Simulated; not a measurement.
# Tl3Be, PBE with spin-orbit coupling: a self-consistent calculation at fixed positions

Program: an electronic-structure code (development build), plane waves with its own PAW datasets. The cell is a known structure type with other elements put in, at an estimated volume. It was generated, and needn't be a real material.

## Input

Lengths are in Å, energies in eV and positions fractional. Keys for the starting density, mixing and convergence are left out.

```yaml
crystal:
  lattice:
    - [4.499785, 0.0, 0.0]
    - [0.0, 4.499785, 0.0]
    - [0.0, 0.0, 4.499785]
  atoms:
    - { symbol: Tl, position: [0.0, 0.5, 0.5] }
    - { symbol: Tl, position: [0.5, 0.0, 0.5] }
    - { symbol: Tl, position: [0.5, 0.5, 0.0] }
    - { symbol: Be, position: [0.0, 0.0, 0.0] }
kpoints:
  mp_grid: { grid: [4, 4, 4], shift: [0.5, 0.5, 0.5] }
magnetization:
  noncollinear: true
  spin_orbit: true
scf:
  occupations: { method: fermi_dirac }
hamiltonian:
  pseudopotentials: { kind: paw_fr }
  xc: pbe
basis:
  ecutwfc: 420
```

## Result

- Free energy: -34530.1197 eV per cell, -8632.5299 eV per atom (its zero depends on the PAW datasets)
- Energy extrapolated to zero smearing: -34530.0731 eV per cell
- Valence electrons: 41
- k-points at the start of the run: 4
- Spin: spinor wavefunctions, with every site's spin moment under 0.01 μB

Electrons near each atom are the smooth valence density's integral over a sphere (radii in Å: Tl 1.40, Be 1.31). The spheres may overlap, only waves up to 11 Å⁻¹ are summed, and the values aren't ionic charges.

| Atom | Electrons |
|---|---|
| Tl 1 | 11.34 |
| Tl 2 | 11.34 |
| Tl 3 | 11.34 |
| Be 4 | 1.22 |

Long-wave Fourier components of the smooth valence density, as its integral over the cell times exp(-iG·r), in electrons:

| h k l | d, Å | Re | Im |
|---|---|---|---|
| 0 0 1 | 4.500 | -8.49 | 0.00 |
| 0 1 0 | 4.500 | -8.49 | 0.00 |
| 1 0 0 | 4.500 | -8.49 | 0.00 |
| 0 1 1 | 3.182 | -6.84 | 0.00 |
| 0 1 -1 | 3.182 | -6.84 | 0.00 |
| 1 0 1 | 3.182 | -6.84 | 0.00 |
| 1 0 -1 | 3.182 | -6.84 | 0.00 |
| 1 1 0 | 3.182 | -6.84 | 0.00 |
| 1 -1 0 | 3.182 | -6.84 | 0.00 |
| 1 1 1 | 2.598 | 17.6 | 0.00 |
| 1 1 -1 | 2.598 | 17.6 | 0.00 |
| 1 -1 1 | 2.598 | 17.6 | 0.00 |
| 1 -1 -1 | 2.598 | 17.6 | 0.00 |
| 0 0 2 | 2.250 | 14.1 | 0.00 |

This state isn't known to be the ground state.
